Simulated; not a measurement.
# Ca2Se3In, r2SCAN: a self-consistent calculation at fixed positions

Program: an electronic-structure code (development build), plane waves with its own PAW datasets. The cell is a crystal's, with a point defect. It was generated, and needn't be a real material.

## Input

Lengths are in Å, energies in eV and positions fractional. Keys for the starting density, mixing and convergence are left out.

```yaml
crystal:
  lattice:
    - [1.659504, 2.907969, 0.099147]
    - [-1.900056, 3.046852, 0.038792]
    - [0.237246, 0.313047, 14.029853]
  atoms:
    - { symbol: Ca, position: [0.316955, 0.308967, 0.245584] }
    - { symbol: Ca, position: [0.685465, 0.678527, 0.754026] }
    - { symbol: Se, position: [0.27326, 0.364652, 0.604174] }
    - { symbol: Se, position: [0.630949, 0.646643, 0.132643] }
    - { symbol: Se, position: [0.32226, 0.328658, 0.87013] }
    - { symbol: In, position: [0.659743, 0.687678, 0.376212] }
kpoints:
  mp_grid: { grid: [6, 6, 2], shift: [0.5, 0.5, 0.5] }
magnetization:
  spin_polarized: false
scf:
  occupations: { method: fermi_dirac, width: 0.0115 }
  lower_state_search: "off"
hamiltonian:
  pseudopotentials: { kind: paw }
  xc: r2scan
basis:
  ecutwfc: 500
```

## Result

- Free energy: -25690.5677 eV per cell, -4281.7613 eV per atom (its zero depends on the PAW datasets)
- Energy extrapolated to zero smearing: -25690.5659 eV per cell
- Valence electrons: 81
- k-points at the start of the run: 36
- Spin: not polarised

Electrons near each atom are the smooth valence density's integral over a sphere (radii in Å: Ca 1.40, Se 1.40, In 1.40). The spheres may overlap, only waves up to 11 Å⁻¹ are summed, and the values aren't ionic charges.

| Atom | Electrons |
|---|---|
| Ca 1 | 9.05 |
| Ca 2 | 8.84 |
| Se 3 | 14.86 |
| Se 4 | 15.11 |
| Se 5 | 15.06 |
| In 6 | 11.49 |

Long-wave Fourier components of the smooth valence density, as its integral over the cell times exp(-iG·r), in electrons:

| h k l | d, Å | Re | Im |
|---|---|---|---|
| 0 0 1 | 14.012 | 0.45 | 0.54 |
| 0 0 2 | 7.006 | -15.6 | -2.85 |
| 0 0 3 | 4.671 | -10.3 | 5.84 |
| 0 0 4 | 3.503 | -29.8 | -4.88 |
| 0 1 0 | 3.160 | -27.3 | -2.36 |
| 0 1 -1 | 3.088 | -13.5 | 2.47 |
| 0 1 1 | 3.078 | 12.8 | -0.88 |
| 1 1 0 | 2.968 | -27.2 | 0.12 |
| 1 0 0 | 2.944 | -22.1 | -6.27 |
| 1 1 1 | 2.932 | -12.6 | -7.64 |
| 1 0 1 | 2.913 | 9.33 | 6.55 |
| 0 1 -2 | 2.889 | 0.84 | -7.42 |
| 1 1 -1 | 2.876 | 18.0 | 0.92 |
| 0 1 2 | 2.873 | 6.42 | 3.24 |

This state isn't known to be the ground state.
